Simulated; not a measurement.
# LuSn3, a composed functional: a self-consistent calculation at fixed positions

Program: an electronic-structure code (development build), plane waves with its own PAW datasets. The cell is a known structure type with other elements put in, then strained and with its atoms displaced. It was generated, and needn't be a real material.

## Input

Lengths are in Å, energies in eV and positions fractional. Keys for the starting density, mixing and convergence are left out.

```yaml
crystal:
  lattice:
    - [4.550713, 0.001891, 0.01089]
    - [0.001891, 4.591082, 0.019077]
    - [0.01089, 0.019077, 4.55584]
  atoms:
    - { symbol: Lu, position: [0.948358, 0.990818, 0.980671] }
    - { symbol: Sn, position: [0.00375, 0.482274, 0.458052] }
    - { symbol: Sn, position: [0.453799, 0.040069, 0.507385] }
    - { symbol: Sn, position: [0.507527, 0.510126, 0.041809] }
kpoints:
  mp_grid: { grid: [4, 4, 4], shift: [0.5, 0.0, 0.0] }
magnetization:
  spin_polarized: false
scf:
  occupations: { method: fermi_dirac, width: 0.0264 }
  lower_state_search: "off"
hamiltonian:
  pseudopotentials: { kind: paw }
  xc: { exchange: r2scan, correlation: pbe }
basis:
  ecutwfc: 500
```

## Result

- Free energy: -32856.7928 eV per cell, -8214.1982 eV per atom (its zero depends on the PAW datasets)
- Energy extrapolated to zero smearing: -32856.7887 eV per cell
- Valence electrons: 67
- k-points at the start of the run: 32
- Spin: not polarised

Electrons near each atom are the smooth valence density's integral over a sphere (radii in Å: Lu 1.40, Sn 1.40). The spheres may overlap, only waves up to 11 Å⁻¹ are summed, and the values aren't ionic charges.

| Atom | Electrons |
|---|---|
| Lu 1 | 22.85 |
| Sn 2 | 12.35 |
| Sn 3 | 12.31 |
| Sn 4 | 12.33 |

Long-wave Fourier components of the smooth valence density, as the integral over the cell of the density times exp(-iG·r), in electrons:

| h k l | d, Å | Re | Im |
|---|---|---|---|
| 0 1 0 | 4.591 | 9.66 | -1.98 |
| 0 0 1 | 4.556 | 9.79 | -2.56 |
| 1 0 0 | 4.551 | 9.32 | 3.82 |
| 0 1 1 | 3.247 | 9.10 | 11.7 |
| 1 1 0 | 3.233 | 7.79 | 4.62 |
| 1 -1 0 | 3.231 | 9.79 | 1.55 |
| 1 0 1 | 3.227 | 7.76 | 10.4 |
| 0 1 -1 | 3.220 | 9.32 | -2.39 |
| 1 0 -1 | 3.212 | 8.77 | 7.07 |
| 1 1 1 | 2.648 | 34.7 | 7.44 |
| 1 -1 -1 | 2.638 | 35.2 | 5.48 |
| 1 -1 1 | 2.632 | 35.1 | 8.57 |
| 1 1 -1 | 2.625 | 36.5 | 4.50 |
| 0 2 0 | 2.296 | 31.6 | -0.81 |

This state isn't known to be the ground state.
